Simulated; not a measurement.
# Cs2Br6Cd2, ωPBEh: a self-consistent calculation at fixed positions

Program: an electronic-structure code (development build), plane waves with its own PAW datasets. The cell matches entry 1527655 of the Crystallography Open Database, at 1.038 times its volume per atom.

## Input

Lengths are in Å, energies in eV and positions fractional. Keys for the starting density, mixing and convergence are left out.

```yaml
crystal:
  lattice:
    - [7.958796, 0.0, 0.0]
    - [-3.979398, 6.892524, 0.0]
    - [0.0, 0.0, 6.809676]
  atoms:
    - { symbol: Cs, position: [0.6667, 0.3333, 0.25] }
    - { symbol: Cs, position: [0.3334, 0.6667, 0.75] }
    - { symbol: Br, position: [0.1667, 0.8333, 0.25] }
    - { symbol: Br, position: [0.3334, 0.1667, 0.75] }
    - { symbol: Br, position: [0.1667, 0.3334, 0.25] }
    - { symbol: Br, position: [0.8333, 0.1667, 0.75] }
    - { symbol: Br, position: [0.6666, 0.8333, 0.25] }
    - { symbol: Br, position: [0.8333, 0.6666, 0.75] }
    - { symbol: Cd, position: [0.0, 0.0, 0.0] }
    - { symbol: Cd, position: [0.0, 0.0, 0.5] }
kpoints:
  mp_grid: { grid: [2, 2, 2], shift: [0, 0, 0] }
magnetization:
  spin_polarized: false
scf:
  occupations: { method: fermi_dirac }
hamiltonian:
  pseudopotentials: { kind: paw }
  xc: wpbeh
basis:
  ecutwfc: 420
```

## Result

The hybrid ran on the mesh above. Its free energy and density were then corrected to a 3×3×3 mesh, by adding the change that a PBE run showed between the two meshes.

- Free energy: -44574.9390 eV per cell, -4457.4939 eV per atom (its zero depends on the PAW datasets)
- Valence electrons: 100
- k-points at the start of the run: 6
- Spin: not polarised

Electrons near each atom are the smooth valence density's integral over a sphere (radii in Å: Cs 1.40, Br 1.40, Cd 1.40). The spheres may overlap, only waves up to 11 Å⁻¹ are summed, and the values aren't ionic charges.

| Atom | Electrons |
|---|---|
| Cs 1 | 6.66 |
| Cs 2 | 6.66 |
| Br 3 | 6.06 |
| Br 4 | 6.06 |
| Br 5 | 6.06 |
| Br 6 | 6.06 |
| Br 7 | 6.06 |
| Br 8 | 6.06 |
| Cd 9 | 18.48 |
| Cd 10 | 18.48 |

Long-wave Fourier components of the smooth valence density, as its integral over the cell times exp(-iG·r), in electrons:

| h k l | d, Å | Re | Im |
|---|---|---|---|
| 0 1 0 | 6.893 | 35.4 | 0.00 |
| 1 0 0 | 6.893 | 35.4 | 0.00 |
| 1 -1 0 | 6.893 | 35.4 | 0.00 |
| 0 1 1 | 4.844 | -0.93 | 0.00 |
| 0 1 -1 | 4.844 | 0.93 | 0.00 |
| 1 0 1 | 4.844 | 0.93 | 0.00 |
| 1 0 -1 | 4.844 | -0.93 | 0.00 |
| 1 -1 1 | 4.844 | -0.93 | 0.00 |
| 1 -1 -1 | 4.844 | 0.93 | 0.00 |
| 1 1 0 | 3.979 | 31.6 | 0.00 |
| 1 -2 0 | 3.979 | 31.6 | 0.00 |
| 2 -1 0 | 3.979 | 31.6 | -0.01 |
| 0 2 0 | 3.446 | 14.5 | 0.00 |
| 2 0 0 | 3.446 | 14.5 | 0.00 |

This state isn't known to be the ground state.
